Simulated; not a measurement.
# CoI2, r2SCAN with spin-orbit coupling: a self-consistent calculation at fixed positions

Program: an electronic-structure code (development build), plane waves with its own PAW datasets. The cell is strained, with displaced atoms. It was generated, and needn't be a real material.

## Input

Lengths are in Å, energies in eV and positions fractional. Keys for the starting density, mixing and convergence are left out.

```yaml
crystal:
  lattice:
    - [1.969966, 3.396443, 0.006206]
    - [-1.965243, 3.393717, 0.025071]
    - [-0.031681, 0.030324, 6.563608]
  atoms:
    - { symbol: Co, position: [0.977982, 0.024405, 0.987025] }
    - { symbol: I, position: [0.32636, 0.298442, 0.250369] }
    - { symbol: I, position: [0.721894, 0.587487, 0.771713] }
kpoints:
  mp_grid: { grid: [5, 5, 3], shift: [0.5, 0.5, 0.5] }
magnetization:
  noncollinear: true
  spin_orbit: true
scf:
  occupations: { method: fermi_dirac }
hamiltonian:
  pseudopotentials: { kind: paw_fr }
  xc: r2scan
basis:
  ecutwfc: 500
```

## Result

- Free energy: -20161.6324 eV per cell, -6720.5441 eV per atom (its zero depends on the PAW datasets)
- Energy extrapolated to zero smearing: -20161.5580 eV per cell
- Valence electrons: 51
- k-points at the start of the run: 38
- Spin: spinor wavefunctions, with every site's spin moment under 0.01 μB

Electrons near each atom are the smooth valence density's integral over a sphere (radii in Å: Co 1.39, I 1.40). The spheres may overlap, only waves up to 11 Å⁻¹ are summed, and the values aren't ionic charges.

| Atom | Electrons |
|---|---|
| Co 1 | 16.40 |
| I 2 | 15.07 |
| I 3 | 15.13 |

Long-wave Fourier components of the smooth valence density, as the integral over the cell of the density times exp(-iG·r), in electrons:

| h k l | d, Å | Re | Im |
|---|---|---|---|
| 0 0 1 | 6.563 | 17.7 | 1.12 |
| 1 0 0 | 3.407 | 6.09 | 2.93 |
| 0 1 0 | 3.402 | 0.30 | -6.87 |
| 1 1 0 | 3.395 | 1.36 | -2.73 |
| 0 0 2 | 3.282 | -8.35 | 5.14 |
| 0 1 1 | 3.037 | -3.57 | -5.79 |
| 1 0 -1 | 3.028 | 31.3 | -0.82 |
| 1 1 1 | 3.027 | 28.7 | 3.07 |
| 1 0 1 | 3.019 | -6.84 | 7.11 |
| 0 1 -1 | 3.005 | 25.9 | 3.25 |
| 1 1 -1 | 3.004 | -4.44 | -6.07 |
| 0 1 2 | 2.377 | 18.8 | 1.84 |
| 1 1 2 | 2.370 | 21.2 | 2.32 |
| 1 0 -2 | 2.368 | 18.0 | -0.36 |

A later search on this cell and these settings reached a state 293 meV per atom lower, so the state above isn't the ground state.
